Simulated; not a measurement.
# Al2Th, PBE: a self-consistent calculation at fixed positions

Program: an electronic-structure code (development build), plane waves with its own PAW datasets. The cell is strained, with displaced atoms. It was generated, and needn't be a real material.

## Input

Lengths are in Å, energies in eV and positions fractional. Keys for the starting density, mixing and convergence are left out.

```yaml
crystal:
  lattice:
    - [4.285539, 0.017021, -0.043651]
    - [-2.128028, 3.72229, 0.038607]
    - [-0.041402, 0.01838, 4.139705]
  atoms:
    - { symbol: Al, position: [0.327673, 0.673808, 0.474166] }
    - { symbol: Al, position: [0.62577, 0.301805, 0.492632] }
    - { symbol: Th, position: [0.05234, 0.017364, 0.992388] }
kpoints:
  mp_grid: { grid: [5, 5, 4], shift: [0.5, 0.5, 0.5] }
magnetization:
  spin_polarized: false
scf:
  occupations: { method: fermi_dirac }
  lower_state_search: "off"
hamiltonian:
  pseudopotentials: { kind: paw }
  xc: pbe
basis:
  ecutwfc: 420
```

## Result

- Free energy: -14309.5077 eV per cell, -4769.8359 eV per atom (its zero depends on the PAW datasets)
- Energy extrapolated to zero smearing: -14309.4982 eV per cell
- Valence electrons: 18
- k-points at the start of the run: 50
- Spin: not polarised

Electrons near each atom are the smooth valence density's integral over a sphere (radii in Å: Al 1.40, Th 1.40). The spheres may overlap, only waves up to 11 Å⁻¹ are summed, and the values aren't ionic charges.

| Atom | Electrons |
|---|---|
| Al 1 | 2.40 |
| Al 2 | 2.42 |
| Th 3 | 8.55 |

Long-wave Fourier components of the smooth valence density, as the integral over the cell of the density times exp(-iG·r), in electrons:

| h k l | d, Å | Re | Im |
|---|---|---|---|
| 0 0 1 | 4.139 | 3.74 | 0.02 |
| 0 1 0 | 3.731 | 4.64 | -0.68 |
| 1 0 0 | 3.729 | 3.89 | -2.01 |
| 1 -1 0 | 3.703 | 4.21 | -1.29 |
| 1 -1 -1 | 2.790 | 3.39 | -0.83 |
| 1 0 -1 | 2.788 | 3.42 | -1.11 |
| 0 1 1 | 2.784 | 3.43 | -0.13 |
| 0 1 -1 | 2.759 | 3.23 | -0.47 |
| 1 0 1 | 2.752 | 3.28 | -0.71 |
| 1 -1 1 | 2.730 | 3.28 | -0.42 |
| 1 1 0 | 2.159 | 1.16 | -0.67 |
| 1 -2 0 | 2.143 | 1.22 | -0.16 |
| 2 -1 0 | 2.142 | 1.04 | -0.77 |
| 0 0 2 | 2.070 | 1.01 | 0.09 |

This state isn't known to be the ground state.
